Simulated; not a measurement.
# I6Cs2Pt, PBE: a self-consistent calculation at fixed positions

Program: an electronic-structure code (development build), plane waves with its own PAW datasets. The cell is strained, with displaced atoms. It was generated, and needn't be a real material.

## Input

Lengths are in Å, energies in eV and positions fractional. Keys for the starting density, mixing and convergence are left out.

```yaml
crystal:
  lattice:
    - [-0.146324, 5.438719, 5.387096]
    - [5.558939, -0.169327, 5.4101]
    - [5.399851, 5.302634, -0.010239]
  atoms:
    - { symbol: I, position: [0.268817, 0.250754, 0.72287] }
    - { symbol: I, position: [0.764127, 0.778052, 0.227655] }
    - { symbol: I, position: [0.749369, 0.288101, 0.241974] }
    - { symbol: I, position: [0.22986, 0.738554, 0.770482] }
    - { symbol: I, position: [0.262642, 0.777456, 0.238153] }
    - { symbol: I, position: [0.732878, 0.247454, 0.772359] }
    - { symbol: Cs, position: [0.228178, 0.233688, 0.264761] }
    - { symbol: Cs, position: [0.75566, 0.753235, 0.761677] }
    - { symbol: Pt, position: [0.992486, 0.965965, 0.993824] }
kpoints:
  mp_grid: { grid: [3, 3, 3], shift: [0.5, 0.5, 0.0] }
magnetization:
  spin_polarized: false
scf:
  occupations: { method: fermi_dirac }
  lower_state_search: "off"
hamiltonian:
  pseudopotentials: { kind: paw }
  xc: pbe
basis:
  ecutwfc: 420
```

## Result

- Free energy: -68946.6375 eV per cell, -7660.7375 eV per atom (its zero depends on the PAW datasets)
- Energy extrapolated to zero smearing: -68946.5843 eV per cell
- Valence electrons: 138
- k-points at the start of the run: 14
- Spin: not polarised

Electrons near each atom are the smooth valence density's integral over a sphere (radii in Å: I 1.40, Cs 1.40, Pt 1.40). The spheres may overlap, only waves up to 11 Å⁻¹ are summed, and the values aren't ionic charges.

| Atom | Electrons |
|---|---|
| I 1 | 15.06 |
| I 2 | 15.38 |
| I 3 | 15.05 |
| I 4 | 15.16 |
| I 5 | 15.08 |
| I 6 | 15.09 |
| Cs 7 | 6.71 |
| Cs 8 | 6.70 |
| Pt 9 | 17.20 |

Long-wave Fourier components of the smooth valence density, as the integral over the cell of the density times exp(-iG·r), in electrons:

| h k l | d, Å | Re | Im |
|---|---|---|---|
| 0 1 0 | 6.448 | 17.1 | 3.20 |
| 1 0 0 | 6.411 | 15.7 | 0.91 |
| 0 0 1 | 6.207 | 21.0 | 0.31 |
| 1 1 1 | 6.191 | 9.63 | 4.78 |
| 0 1 1 | 5.546 | 30.7 | 6.56 |
| 1 0 1 | 5.449 | 31.1 | 4.48 |
| 1 1 0 | 5.404 | 30.1 | 5.95 |
| 1 -1 0 | 3.999 | -2.19 | -8.43 |
| 1 2 1 | 3.874 | -3.40 | 9.14 |
| 1 0 -1 | 3.866 | -1.96 | 6.15 |
| 0 1 -1 | 3.849 | -2.25 | 9.30 |
| 2 1 1 | 3.825 | -3.29 | 10.5 |
| 1 1 2 | 3.784 | -3.41 | 11.9 |
| 0 2 1 | 3.387 | 20.6 | 3.92 |

This state isn't known to be the ground state.
